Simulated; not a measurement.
# PY, PBEsol: a self-consistent calculation at fixed positions

Program: an electronic-structure code (development build), plane waves with its own PAW datasets. The cell is a known structure type with other elements put in, then strained and with its atoms displaced. It was generated, and needn't be a real material.

## Input

Lengths are in Å, energies in eV and positions fractional. Keys for the starting density, mixing and convergence are left out.

```yaml
crystal:
  lattice:
    - [0.001087, 2.790245, 2.782931]
    - [2.80113, -0.013297, 2.797315]
    - [2.791776, 2.795275, -0.003943]
  atoms:
    - { symbol: P, position: [0.484172, 0.503265, 0.503611] }
    - { symbol: "Y", position: [0.997943, 0.056229, 0.977161] }
kpoints:
  mp_grid: { grid: [6, 6, 6], shift: [0.0, 0.5, 0.0] }
magnetization:
  spin_polarized: false
scf:
  occupations: { method: gaussian, width: 0.1397 }
  lower_state_search: "off"
hamiltonian:
  pseudopotentials: { kind: paw }
  xc: pbesol
basis:
  ecutwfc: 420
```

## Result

- Free energy: -4538.3623 eV per cell, -2269.1811 eV per atom (its zero depends on the PAW datasets)
- Energy extrapolated to zero smearing: -4538.3616 eV per cell
- Valence electrons: 16
- k-points at the start of the run: 108
- Spin: not polarised

Electrons near each atom are the smooth valence density's integral over a sphere (radii in Å: P 1.39, Y 1.40). The spheres may overlap, only waves up to 11 Å⁻¹ are summed, and the values aren't ionic charges.

| Atom | Electrons |
|---|---|
| P 1 | 4.67 |
| Y 2 | 8.96 |

Long-wave Fourier components of the smooth valence density, as its integral over the cell times exp(-iG·r), in electrons:

| h k l | d, Å | Re | Im |
|---|---|---|---|
| 0 1 0 | 3.243 | 3.19 | -1.96 |
| 0 0 1 | 3.228 | 3.48 | 0.88 |
| 1 1 1 | 3.222 | 3.43 | -1.25 |
| 1 0 0 | 3.220 | 3.54 | -0.14 |
| 1 0 1 | 2.799 | 6.32 | 0.86 |
| 0 1 1 | 2.796 | 6.26 | -1.05 |
| 1 1 0 | 2.792 | 6.05 | -1.44 |
| 0 1 -1 | 1.983 | 2.72 | -1.31 |
| 1 -1 0 | 1.981 | 2.87 | 1.02 |
| 1 2 1 | 1.979 | 2.63 | -1.43 |
| 1 1 2 | 1.975 | 3.02 | -0.14 |
| 1 0 -1 | 1.972 | 2.96 | -0.32 |
| 2 1 1 | 1.970 | 2.94 | -0.46 |
| 1 -1 1 | 1.692 | 1.76 | 0.96 |

This state isn't known to be the ground state.
